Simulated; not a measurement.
# Pt3Ni, HSE06: a self-consistent calculation at fixed positions

Program: an electronic-structure code (development build), plane waves with its own PAW datasets. The cell is a known structure type with other elements put in, at an estimated volume. It was generated, and needn't be a real material.

## Input

Lengths are in Å, energies in eV and positions fractional. Keys for the starting density, mixing and convergence are left out.

```yaml
crystal:
  lattice:
    - [3.822204, 0.0, 0.0]
    - [0.0, 3.822204, 0.0]
    - [0.0, 0.0, 3.822204]
  atoms:
    - { symbol: Pt, position: [0.0, 0.5, 0.5] }
    - { symbol: Pt, position: [0.5, 0.0, 0.5] }
    - { symbol: Pt, position: [0.5, 0.5, 0.0] }
    - { symbol: Ni, position: [0.0, 0.0, 0.0], spin: 2.0 }
kpoints:
  mp_grid: { grid: [5, 5, 5], shift: [0, 0, 0] }
magnetization:
  spin_polarized: true
scf:
  occupations: { method: fermi_dirac, width: 0.0277 }
hamiltonian:
  pseudopotentials: { kind: paw }
  xc: hse06
basis:
  ecutwfc: 420
```

## Result

- Free energy: -43414.0655 eV per cell, -10853.5164 eV per atom (its zero depends on the PAW datasets)
- Energy extrapolated to zero smearing: -43414.0648 eV per cell
- Valence electrons: 72
- k-points at the start of the run: 10
- Spin: collinear
- Total spin moment of the cell: about 2.6 μB

Electrons near each atom are the smooth valence density's integral over a sphere (radii in Å: Pt 1.40, Ni 1.38). The spheres may overlap, only waves up to 11 Å⁻¹ are summed, and the values aren't ionic charges. The spin moments are the program's own, from other spheres that don't overlap.

| Atom | Electrons | Spin moment, μB |
|---|---|---|
| Pt 1 | 17.28 | 0.41 |
| Pt 2 | 17.28 | 0.41 |
| Pt 3 | 17.28 | 0.41 |
| Ni 4 | 17.52 | 1.49 |

Long-wave Fourier components of the smooth valence density, as its integral over the cell times exp(-iG·r), in electrons:

| h k l | d, Å | Re | Im |
|---|---|---|---|
| 0 0 1 | 3.822 | 1.85 | 0.00 |
| 0 1 0 | 3.822 | 1.85 | 0.00 |
| 1 0 0 | 3.822 | 1.85 | 0.00 |
| 0 1 1 | 2.703 | 3.01 | 0.00 |
| 0 1 -1 | 2.703 | 3.02 | 0.00 |
| 1 0 1 | 2.703 | 3.02 | 0.00 |
| 1 0 -1 | 2.703 | 3.01 | 0.00 |
| 1 1 0 | 2.703 | 3.02 | 0.00 |
| 1 -1 0 | 2.703 | 3.01 | 0.00 |
| 1 1 1 | 2.207 | 33.6 | 0.00 |
| 1 1 -1 | 2.207 | 33.6 | 0.00 |
| 1 -1 1 | 2.207 | 33.6 | 0.00 |
| 1 -1 -1 | 2.207 | 33.7 | 0.00 |
| 0 0 2 | 1.911 | 27.6 | 0.00 |

This state isn't known to be the ground state.
